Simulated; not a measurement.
# CrO3Ca, r2SCAN: a self-consistent calculation at fixed positions

Program: an electronic-structure code (development build), plane waves with its own PAW datasets. The cell is a known structure type with other elements put in, at an estimated volume. It was generated, and needn't be a real material.

## Input

Lengths are in Å, energies in eV and positions fractional. Keys for the starting density, mixing and convergence are left out.

```yaml
crystal:
  lattice:
    - [3.81204314, 0.0, 0.0]
    - [0.0, 3.81204314, 0.0]
    - [0.0, 0.0, 3.81204314]
  atoms:
    - { symbol: Cr, position: [0.0, 0.0, 0.0], spin: 2.0 }
    - { symbol: O, position: [0.5, 0.0, 0.0] }
    - { symbol: O, position: [0.0, 0.5, 0.0] }
    - { symbol: O, position: [0.0, 0.0, 0.5] }
    - { symbol: Ca, position: [0.5, 0.5, 0.5] }
kpoints:
  mp_grid: { grid: [5, 5, 5], shift: [0.0, 0.0, 0.0] }
magnetization:
  spin_polarized: true
scf:
  occupations: { method: fermi_dirac, width: 0.0186 }
hamiltonian:
  pseudopotentials: { kind: paw }
  xc: r2scan
basis:
  ecutwfc: 500
```

## Result

- Free energy: -6915.3553 eV per cell, -1383.0711 eV per atom (its zero depends on the PAW datasets)
- Energy extrapolated to zero smearing: -6915.3533 eV per cell
- Valence electrons: 42
- k-points at the start of the run: 63 (the crystal's symmetry wasn't imposed)
- Spin: collinear
- Total spin moment of the cell: about 2.0 μB

Electrons near each atom are the smooth valence density's integral over a sphere (radii in Å: Cr 1.40, O 0.95, Ca 1.40). The spheres may overlap, only waves up to 11 Å⁻¹ are summed, and the values aren't ionic charges. The spin moments are the program's own, from other spheres that don't overlap.

| Atom | Electrons | Spin moment, μB |
|---|---|---|
| Cr 1 | 14.66 | 1.68 |
| O 2 | 5.75 | 0.00 |
| O 3 | 5.75 | 0.00 |
| O 4 | 5.75 | 0.00 |
| Ca 5 | 8.34 | 0.00 |

Long-wave Fourier components of the smooth valence density, as the integral over the cell of the density times exp(-iG·r), in electrons:

| h k l | d, Å | Re | Im |
|---|---|---|---|
| 0 0 1 | 3.812 | 8.92 | 0.00 |
| 0 1 0 | 3.812 | 8.92 | 0.00 |
| 1 0 0 | 3.812 | 8.92 | 0.00 |
| 0 1 1 | 2.696 | 9.36 | 0.00 |
| 0 1 -1 | 2.696 | 9.41 | 0.00 |
| 1 0 1 | 2.696 | 9.36 | 0.00 |
| 1 0 -1 | 2.696 | 9.41 | 0.00 |
| 1 1 0 | 2.696 | 9.41 | 0.00 |
| 1 -1 0 | 2.696 | 9.36 | 0.00 |
| 1 1 1 | 2.201 | -7.18 | 0.00 |
| 1 1 -1 | 2.201 | -7.19 | 0.00 |
| 1 -1 1 | 2.201 | -7.18 | 0.00 |
| 1 -1 -1 | 2.201 | -7.18 | 0.00 |
| 0 0 2 | 1.906 | 18.0 | 0.00 |

This state isn't known to be the ground state.
